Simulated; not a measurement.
# In2O6B2, PBE0: a self-consistent calculation at fixed positions

Program: an electronic-structure code (development build), plane waves with its own PAW datasets. The cell is strained, with displaced atoms. It was generated, and needn't be a real material.

## Input

Lengths are in Å, energies in eV and positions fractional. Keys for the starting density, mixing and convergence are left out.

```yaml
crystal:
  lattice:
    - [2.334303, 4.056779, -0.016079]
    - [-2.321413, 4.049337, -0.011383]
    - [-2.330722, 1.330374, 4.981988]
  atoms:
    - { symbol: In, position: [0.004344, 0.003448, 0.997332] }
    - { symbol: In, position: [0.502599, 0.999972, 0.497812] }
    - { symbol: O, position: [0.969339, 0.789793, 0.719233] }
    - { symbol: O, position: [0.243544, 0.238006, 0.753093] }
    - { symbol: O, position: [0.533673, 0.514586, 0.741029] }
    - { symbol: O, position: [0.014266, 0.233874, 0.253684] }
    - { symbol: O, position: [0.779447, 0.748336, 0.274825] }
    - { symbol: O, position: [0.441809, 0.509, 0.236628] }
    - { symbol: B, position: [0.253177, 0.503218, 0.74481] }
    - { symbol: B, position: [0.750338, 0.51029, 0.237087] }
kpoints:
  mp_grid: { grid: [3, 3, 2], shift: [0, 0, 0] }
magnetization:
  spin_polarized: false
scf:
  occupations: { method: fermi_dirac }
hamiltonian:
  pseudopotentials: { kind: paw }
  xc: pbe0
basis:
  ecutwfc: 420
```

## Result

The hybrid ran on the mesh above. Its free energy and density were then corrected to a 5×5×4 mesh, by adding the change that a PBE run showed between the two meshes.

- Free energy: -14921.7237 eV per cell, -1492.1724 eV per atom (its zero depends on the PAW datasets)
- Valence electrons: 68
- k-points at the start of the run: 10
- Spin: not polarised

Electrons near each atom are the smooth valence density's integral over a sphere (radii in Å: In 1.40, O 0.95, B 1.15). The spheres may overlap, only waves up to 11 Å⁻¹ are summed, and the values aren't ionic charges.

| Atom | Electrons |
|---|---|
| In 1 | 11.77 |
| In 2 | 11.89 |
| O 3 | 6.08 |
| O 4 | 6.10 |
| O 5 | 6.02 |
| O 6 | 6.12 |
| O 7 | 6.06 |
| O 8 | 5.95 |
| B 9 | 6.69 |
| B 10 | 6.33 |

Long-wave Fourier components of the smooth valence density, as the integral over the cell of the density times exp(-iG·r), in electrons:

| h k l | d, Å | Re | Im |
|---|---|---|---|
| 0 0 1 | 4.984 | -1.71 | 0.02 |
| 1 1 0 | 3.918 | -0.07 | 0.05 |
| 1 0 0 | 3.898 | 1.50 | -0.42 |
| 0 1 1 | 3.891 | -0.37 | -0.75 |
| 1 0 -1 | 3.564 | 7.12 | -0.59 |
| 1 1 1 | 3.553 | 9.35 | -0.93 |
| 0 1 0 | 3.551 | 6.16 | 0.56 |
| 1 1 -1 | 2.757 | 21.4 | -1.68 |
| 0 1 2 | 2.739 | 23.4 | 1.21 |
| 1 0 1 | 2.738 | 19.6 | -2.03 |
| 0 0 2 | 2.492 | -12.4 | -0.86 |
| 1 0 -2 | 2.410 | -0.15 | 0.38 |
| 0 1 -1 | 2.404 | -0.36 | -2.32 |
| 1 1 2 | 2.399 | 1.44 | -2.50 |

This state isn't known to be the ground state.
